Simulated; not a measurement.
# Ba2Cd2Sb2F2, LDA: a self-consistent calculation at fixed positions

Program: an electronic-structure code (development build), plane waves with its own PAW datasets. The cell is strained, with displaced atoms. It was generated, and needn't be a real material.

## Input

Lengths are in Å, energies in eV and positions fractional. Keys for the starting density, mixing and convergence are left out.

```yaml
crystal:
  lattice:
    - [4.696835, 0.053559, 0.032119]
    - [0.053559, 4.67704, -0.027033]
    - [0.068318, -0.0575, 10.086496]
  atoms:
    - { symbol: Ba, position: [0.269961, 0.257065, 0.374034] }
    - { symbol: Ba, position: [0.756517, 0.762631, 0.620875] }
    - { symbol: Cd, position: [0.283114, 0.760693, 0.99421] }
    - { symbol: Cd, position: [0.76134, 0.243777, 0.995199] }
    - { symbol: Sb, position: [0.191782, 0.231427, 0.826411] }
    - { symbol: Sb, position: [0.782748, 0.731195, 0.171055] }
    - { symbol: F, position: [0.233842, 0.709212, 0.514295] }
    - { symbol: F, position: [0.759873, 0.191624, 0.494303] }
kpoints:
  mp_grid: { grid: [4, 4, 2], shift: [0.5, 0.0, 0.5] }
magnetization:
  spin_polarized: false
scf:
  occupations: { method: gaussian, width: 0.0826 }
  lower_state_search: "off"
hamiltonian:
  pseudopotentials: { kind: paw }
  xc: lda
total_charge: 2
basis:
  ecutwfc: 420
```

## Result

- Free energy: -42078.6154 eV per cell, -5259.8269 eV per atom (its zero depends on the PAW datasets)
- Energy extrapolated to zero smearing: -42078.6069 eV per cell
- Valence electrons: 102
- k-points at the start of the run: 16
- Spin: not polarised

Electrons near each atom are the smooth valence density's integral over a sphere (radii in Å: Ba 1.40, Cd 1.40, Sb 1.40, F 0.96). The spheres may overlap, only waves up to 11 Å⁻¹ are summed, and the values aren't ionic charges.

| Atom | Electrons |
|---|---|
| Ba 1 | 7.26 |
| Ba 2 | 7.30 |
| Cd 3 | 18.64 |
| Cd 4 | 18.70 |
| Sb 5 | 12.99 |
| Sb 6 | 12.94 |
| F 7 | 6.65 |
| F 8 | 6.66 |

Long-wave Fourier components of the smooth valence density, as its integral over the cell times exp(-iG·r), in electrons:

| h k l | d, Å | Re | Im |
|---|---|---|---|
| 0 0 1 | 10.085 | 25.2 | 1.57 |
| 0 0 2 | 5.043 | 33.7 | 1.33 |
| 1 0 0 | 4.696 | 4.90 | 0.93 |
| 0 1 0 | 4.676 | 2.65 | 0.20 |
| 1 0 1 | 4.279 | 12.1 | 2.64 |
| 0 1 -1 | 4.261 | -10.1 | -2.82 |
| 1 0 -1 | 4.234 | -12.0 | -1.65 |
| 0 1 1 | 4.223 | 11.8 | 2.40 |
| 1 0 2 | 3.460 | 18.8 | 0.94 |
| 0 1 -2 | 3.449 | -23.8 | -1.31 |
| 1 0 -2 | 3.413 | -26.7 | 0.36 |
| 0 1 2 | 3.409 | 28.0 | 2.55 |
| 0 0 3 | 3.362 | 3.70 | 3.63 |
| 1 1 0 | 3.352 | 12.9 | -3.04 |

This state isn't known to be the ground state.
